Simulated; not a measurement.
# TaAl3, r2SCAN with spin-orbit coupling: a self-consistent calculation at fixed positions

Program: an electronic-structure code (development build), plane waves with its own PAW datasets. The cell is strained, with displaced atoms. It was generated, and needn't be a real material.

## Input

Lengths are in Å, energies in eV and positions fractional. Keys for the starting density, mixing and convergence are left out.

```yaml
crystal:
  lattice:
    - [-0.037981, 4.181048, -0.034124]
    - [3.834934, -0.037981, 0.00293]
    - [1.89522, 2.109467, -4.202964]
  atoms:
    - { symbol: Ta, position: [0.49621, 0.47485, 0.995761] }
    - { symbol: Al, position: [0.984327, 0.064541, 0.99778] }
    - { symbol: Al, position: [0.735192, 0.352813, 0.489925] }
    - { symbol: Al, position: [0.294438, 0.683966, 0.485426] }
kpoints:
  mp_grid: { grid: [5, 5, 4], shift: [0.5, 0.0, 0.0] }
magnetization:
  noncollinear: true
  spin_orbit: true
scf:
  occupations: { method: fermi_dirac }
hamiltonian:
  pseudopotentials: { kind: paw_fr }
  xc: r2scan
basis:
  ecutwfc: 500
```

## Result

- Free energy: -11540.6068 eV per cell, -2885.1517 eV per atom (its zero depends on the PAW datasets)
- Energy extrapolated to zero smearing: -11540.5903 eV per cell
- Valence electrons: 22
- k-points at the start of the run: 51
- Spin: spinor wavefunctions, with every site's spin moment under 0.01 μB

Electrons near each atom are the smooth valence density's integral over a sphere (radii in Å: Ta 1.40, Al 1.40). The spheres may overlap, only waves up to 11 Å⁻¹ are summed, and the values aren't ionic charges.

| Atom | Electrons |
|---|---|
| Ta 1 | 11.26 |
| Al 2 | 2.32 |
| Al 3 | 2.41 |
| Al 4 | 2.42 |

Long-wave Fourier components of the smooth valence density, as its integral over the cell times exp(-iG·r), in electrons:

| h k l | d, Å | Re | Im |
|---|---|---|---|
| 0 0 1 | 4.187 | 7.61 | 0.04 |
| 1 0 1 | 3.766 | -6.88 | -0.30 |
| 1 0 0 | 3.715 | -7.63 | -0.06 |
| 0 1 0 | 3.488 | -7.80 | -1.54 |
| 0 1 1 | 3.485 | -5.82 | -1.89 |
| 1 -1 0 | 2.853 | 5.93 | -0.65 |
| 1 1 1 | 2.799 | 5.52 | 1.25 |
| 1 -1 1 | 2.372 | 4.67 | -0.49 |
| 1 -1 -1 | 2.344 | 4.42 | -0.71 |
| 1 0 2 | 2.340 | -4.44 | -0.34 |
| 1 1 2 | 2.338 | 4.40 | 1.04 |
| 1 1 0 | 2.316 | 4.45 | 0.79 |
| 1 0 -1 | 2.303 | -4.32 | 0.02 |
| 0 1 -1 | 2.258 | -4.20 | -0.57 |

This state isn't known to be the ground state.
